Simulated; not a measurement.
# Pt4Yb2, a composed functional: a self-consistent calculation at fixed positions

Program: an electronic-structure code (development build), plane waves with its own PAW datasets. The cell is strained, with displaced atoms. It was generated, and needn't be a real material.

## Input

Lengths are in Å, energies in eV and positions fractional. Keys for the starting density, mixing and convergence are left out.

```yaml
crystal:
  lattice:
    - [-0.025239, 3.876449, 3.843236]
    - [3.759658, -0.004969, 3.822966]
    - [3.732015, 3.828537, 0.022674]
  atoms:
    - { symbol: Pt, position: [0.634621, 0.645262, 0.59364] }
    - { symbol: Pt, position: [0.128758, 0.648406, 0.615119] }
    - { symbol: Pt, position: [0.634487, 0.62643, 0.134835] }
    - { symbol: Pt, position: [0.641996, 0.14175, 0.581276] }
    - { symbol: Yb, position: [0.01043, 0.99105, 0.977998], spin: 1.0 }
    - { symbol: Yb, position: [0.242973, 0.223666, 0.269839], spin: -1.0 }
kpoints:
  mp_grid: { grid: [2, 2, 3], shift: [0, 0, 0] }
magnetization:
  spin_polarized: true
scf:
  occupations: { method: gaussian, width: 0.0583 }
hamiltonian:
  pseudopotentials: { kind: paw }
  xc:
    exchange: pbe
    correlation: pbe
    exx: { coeff: 0.118, omega: 0.316 }
basis:
  ecutwfc: 420
```

## Result

The hybrid ran on the mesh above. Its free energy and density were then corrected to a 4×4×4 mesh, by adding the change that a PBE run showed between the two meshes.

- Free energy: -77690.2031 eV per cell, -12948.3672 eV per atom (its zero depends on the PAW datasets)
- Valence electrons: 120
- k-points at the start of the run: 8
- Spin: collinear
- Total spin moment of the cell: about 0.3 μB

Electrons near each atom are the smooth valence density's integral over a sphere (radii in Å: Pt 1.40, Yb 1.40). The spheres may overlap, only waves up to 11 Å⁻¹ are summed, and the values aren't ionic charges. The spin moments are the program's own, from other spheres that don't overlap.

| Atom | Electrons | Spin moment, μB |
|---|---|---|
| Pt 1 | 17.20 | 0.08 |
| Pt 2 | 17.16 | 0.08 |
| Pt 3 | 17.22 | 0.02 |
| Pt 4 | 17.20 | 0.07 |
| Yb 5 | 22.15 | 0.02 |
| Yb 6 | 22.17 | 0.03 |

Long-wave Fourier components of the smooth valence density, as the integral over the cell of the density times exp(-iG·r), in electrons:

| h k l | d, Å | Re | Im |
|---|---|---|---|
| 1 0 0 | 4.436 | 2.63 | 1.02 |
| 0 1 0 | 4.406 | 4.84 | 3.36 |
| 1 1 1 | 4.397 | -3.83 | 4.18 |
| 0 0 1 | 4.363 | -8.22 | -3.31 |
| 1 0 1 | 3.854 | 5.09 | 3.06 |
| 1 1 0 | 3.822 | 2.05 | -4.29 |
| 0 1 1 | 3.758 | -1.83 | 2.70 |
| 2 1 1 | 2.729 | 30.7 | 2.52 |
| 1 -1 0 | 2.710 | 30.6 | -4.79 |
| 0 1 -1 | 2.699 | 30.0 | 1.15 |
| 1 2 1 | 2.681 | 29.5 | 4.40 |
| 1 0 -1 | 2.679 | 29.1 | -5.76 |
| 1 1 2 | 2.672 | 29.8 | 6.03 |
| 2 0 1 | 2.333 | 24.0 | 27.4 |

This state isn't known to be the ground state. The atoms' spin moments are those before the correction to the finer mesh.
